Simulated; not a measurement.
# Sb2MnSnTe4, PBE: a self-consistent calculation at fixed positions

Program: an electronic-structure code (development build), plane waves with its own PAW datasets. The cell is a known structure type with other elements put in, then strained and with its atoms displaced. It was generated, and needn't be a real material.

## Input

Lengths are in Å, energies in eV and positions fractional. Keys for the starting density, mixing and convergence are left out.

```yaml
crystal:
  lattice:
    - [-4.187176, 4.260891, 3.498502]
    - [4.137606, -4.263142, 3.442245]
    - [4.12252, 4.198486, -3.501178]
  atoms:
    - { symbol: Sb, position: [0.536135, 0.007768, 0.511259] }
    - { symbol: Sb, position: [0.009794, 0.512168, 0.509969] }
    - { symbol: Mn, position: [0.515926, 0.492188, 0.009291] }
    - { symbol: Sn, position: [0.982366, 0.997781, 0.001572] }
    - { symbol: Te, position: [0.394616, 0.421329, 0.336222] }
    - { symbol: Te, position: [0.585113, 0.911858, 0.999902] }
    - { symbol: Te, position: [0.096682, 0.088715, 0.650516] }
    - { symbol: Te, position: [0.930606, 0.575108, 0.991731] }
kpoints:
  mp_grid: { grid: [4, 4, 3], shift: [0.5, 0.0, 0.5] }
magnetization:
  spin_polarized: false
scf:
  occupations: { method: fermi_dirac }
  lower_state_search: "off"
hamiltonian:
  pseudopotentials: { kind: paw }
  xc: pbe
basis:
  ecutwfc: 420
```

## Result

- Free energy: -50808.2217 eV per cell, -6351.0277 eV per atom (its zero depends on the PAW datasets)
- Energy extrapolated to zero smearing: -50808.0514 eV per cell
- Valence electrons: 123
- k-points at the start of the run: 24
- Spin: not polarised

Electrons near each atom are the smooth valence density's integral over a sphere (radii in Å: Sb 1.40, Mn 1.40, Sn 1.40, Te 1.40). The spheres may overlap, only waves up to 11 Å⁻¹ are summed, and the values aren't ionic charges.

| Atom | Electrons |
|---|---|
| Sb 1 | 12.81 |
| Sb 2 | 12.81 |
| Mn 3 | 14.26 |
| Sn 4 | 12.47 |
| Te 5 | 14.12 |
| Te 6 | 14.15 |
| Te 7 | 14.03 |
| Te 8 | 14.07 |

Long-wave Fourier components of the smooth valence density, as its integral over the cell times exp(-iG·r), in electrons:

| h k l | d, Å | Re | Im |
|---|---|---|---|
| 1 -1 0 | 5.955 | 12.2 | 4.14 |
| 0 0 1 | 5.864 | 12.1 | 0.89 |
| 0 1 -1 | 5.367 | -2.76 | 0.24 |
| 1 0 0 | 5.363 | -0.47 | 1.23 |
| 1 0 -1 | 5.351 | -1.26 | 2.54 |
| 0 1 0 | 5.276 | -2.73 | -0.46 |
| 1 -1 1 | 4.229 | 20.9 | -5.15 |
| 1 -1 -1 | 4.129 | 15.9 | 0.93 |
| 1 1 -1 | 3.470 | -2.08 | 0.24 |
| 2 -1 0 | 3.333 | -4.46 | -32.7 |
| 1 -2 1 | 3.317 | -1.38 | 32.4 |
| 2 -1 -1 | 3.305 | -4.78 | -17.6 |
| 0 1 -2 | 3.303 | 0.33 | 29.8 |
| 1 0 1 | 3.283 | -3.64 | 30.9 |

This state isn't known to be the ground state.
